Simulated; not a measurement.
# Sc2B4, PBE: a self-consistent calculation at fixed positions

Program: an electronic-structure code (development build), plane waves with its own PAW datasets. The cell is strained, with displaced atoms. It was generated, and needn't be a real material.

## Input

Lengths are in Å, energies in eV and positions fractional. Keys for the starting density, mixing and convergence are left out.

```yaml
crystal:
  lattice:
    - [4.680138, 2.687246, -0.007258]
    - [-1.570721, 2.705736, -0.025731]
    - [0.010321, -0.027242, 3.489141]
  atoms:
    - { symbol: Sc, position: [0.00104, 0.024469, 0.971743] }
    - { symbol: Sc, position: [0.494109, 0.48074, 0.991119] }
    - { symbol: B, position: [0.175167, 0.519935, 0.495232] }
    - { symbol: B, position: [0.644908, 0.00558, 0.487564] }
    - { symbol: B, position: [0.327801, 0.018407, 0.494339] }
    - { symbol: B, position: [0.843808, 0.49329, 0.520279] }
kpoints:
  mp_grid: { grid: [4, 6, 5], shift: [0.5, 0.0, 0.0] }
magnetization:
  spin_polarized: false
scf:
  occupations: { method: fermi_dirac, width: 0.0121 }
  lower_state_search: "off"
hamiltonian:
  pseudopotentials: { kind: paw }
  xc: pbe
basis:
  ecutwfc: 420
```

## Result

- Free energy: -4899.8566 eV per cell, -816.6428 eV per atom (its zero depends on the PAW datasets)
- Energy extrapolated to zero smearing: -4899.8560 eV per cell
- Valence electrons: 34
- k-points at the start of the run: 60
- Spin: not polarised

Electrons near each atom are the smooth valence density's integral over a sphere (radii in Å: Sc 1.40, B 1.15). The spheres may overlap, only waves up to 11 Å⁻¹ are summed, and the values aren't ionic charges.

| Atom | Electrons |
|---|---|
| Sc 1 | 9.99 |
| Sc 2 | 10.02 |
| B 3 | 3.29 |
| B 4 | 3.16 |
| B 5 | 3.36 |
| B 6 | 3.11 |

Long-wave Fourier components of the smooth valence density, as its integral over the cell times exp(-iG·r), in electrons:

| h k l | d, Å | Re | Im |
|---|---|---|---|
| 1 0 0 | 5.397 | -0.18 | -0.76 |
| 0 0 1 | 3.489 | 7.32 | 1.68 |
| 0 1 0 | 3.128 | -0.04 | -1.94 |
| 1 0 -1 | 2.933 | 0.16 | -0.95 |
| 1 0 1 | 2.926 | -0.09 | 0.93 |
| 1 -1 0 | 2.712 | 8.85 | 0.18 |
| 1 1 0 | 2.701 | 8.96 | 0.08 |
| 2 0 0 | 2.698 | 9.39 | 0.33 |
| 0 1 -1 | 2.348 | -0.30 | -1.67 |
| 0 1 1 | 2.310 | 0.05 | -0.86 |
| 1 -1 1 | 2.155 | 10.4 | 1.40 |
| 1 1 -1 | 2.152 | 9.98 | -1.09 |
| 2 0 -1 | 2.137 | 10.1 | -0.74 |
| 2 0 1 | 2.132 | 9.79 | 1.30 |

This state isn't known to be the ground state.
